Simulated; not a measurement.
# Au4Si4Ce2, PBE: a self-consistent calculation at fixed positions

Program: an electronic-structure code (development build), plane waves with its own PAW datasets. The cell matches entry 1510381 of the Crystallography Open Database, at 1.049 times its volume per atom.

## Input

Lengths are in Å, energies in eV and positions fractional. Keys for the starting density, mixing and convergence are left out.

```yaml
crystal:
  lattice:
    - [0.0, 0.0, 10.40432137]
    - [-4.39541936, 4.39541936, 0.0]
    - [2.19770968, 2.19770968, -5.20216069]
  atoms:
    - { symbol: Au, position: [0.0, 0.75, 0.5] }
    - { symbol: Au, position: [0.5, 0.25, 0.5] }
    - { symbol: Au, position: [0.0, 0.25, 0.5] }
    - { symbol: Au, position: [0.5, 0.75, 0.5] }
    - { symbol: Si, position: [0.39, 0.0, 0.0] }
    - { symbol: Si, position: [0.89, 0.5, 0.0] }
    - { symbol: Si, position: [0.11, 0.5, 0.0] }
    - { symbol: Si, position: [0.61, 0.0, 0.0] }
    - { symbol: Ce, position: [0.0, 0.0, 0.0], spin: 1.0 }
    - { symbol: Ce, position: [0.5, 0.5, 0.0], spin: -1.0 }
kpoints:
  mp_grid: { grid: [4, 3, 6], shift: [0.0, 0.5, 0.5] }
magnetization:
  spin_polarized: true
scf:
  occupations: { method: fermi_dirac }
hamiltonian:
  pseudopotentials: { kind: paw }
  xc: pbe
basis:
  ecutwfc: 420
```

## Result

- Free energy: -68297.6845 eV per cell, -6829.7685 eV per atom (its zero depends on the PAW datasets)
- Energy extrapolated to zero smearing: -68297.4619 eV per cell
- Valence electrons: 116
- k-points at the start of the run: 24
- Spin: collinear
- Total spin moment of the cell: about 0.0 μB

Electrons near each atom are the smooth valence density's integral over a sphere (radii in Å: Au 1.40, Si 1.40, Ce 1.40). The spheres may overlap, only waves up to 11 Å⁻¹ are summed, and the values aren't ionic charges. The spin moments are the program's own, from other spheres that don't overlap.

| Atom | Electrons | Spin moment, μB |
|---|---|---|
| Au 1 | 17.93 | 0.00 |
| Au 2 | 17.93 | 0.00 |
| Au 3 | 17.93 | 0.00 |
| Au 4 | 17.93 | 0.00 |
| Si 5 | 3.46 | 0.00 |
| Si 6 | 3.46 | 0.00 |
| Si 7 | 3.46 | 0.00 |
| Si 8 | 3.46 | 0.00 |
| Ce 9 | 9.26 | 0.81 |
| Ce 10 | 9.26 | -0.81 |

Long-wave Fourier components of the smooth valence density, as its integral over the cell times exp(-iG·r), in electrons:

| h k l | d, Å | Re | Im |
|---|---|---|---|
| 2 0 -1 | 5.202 | -45.1 | 0.00 |
| 1 1 0 | 4.049 | 7.42 | 0.00 |
| 1 1 -1 | 4.049 | 7.42 | 0.00 |
| 1 -1 -1 | 4.049 | 7.42 | 0.00 |
| 1 -1 0 | 4.049 | 7.42 | 0.00 |
| 0 0 1 | 3.108 | -34.1 | 0.00 |
| 0 2 0 | 3.108 | -34.1 | 0.00 |
| 3 1 -2 | 2.723 | 8.92 | 0.00 |
| 3 -1 -2 | 2.723 | 8.92 | 0.00 |
| 3 1 -1 | 2.723 | 8.92 | 0.00 |
| 3 -1 -1 | 2.723 | 8.92 | 0.00 |
| 2 0 -2 | 2.668 | 49.6 | 0.00 |
| 2 2 -1 | 2.668 | 49.6 | 0.00 |
| 2 0 0 | 2.668 | 49.6 | 0.00 |

This state isn't known to be the ground state. An open f shell has many self-consistent states, and a run often ends in a higher one.
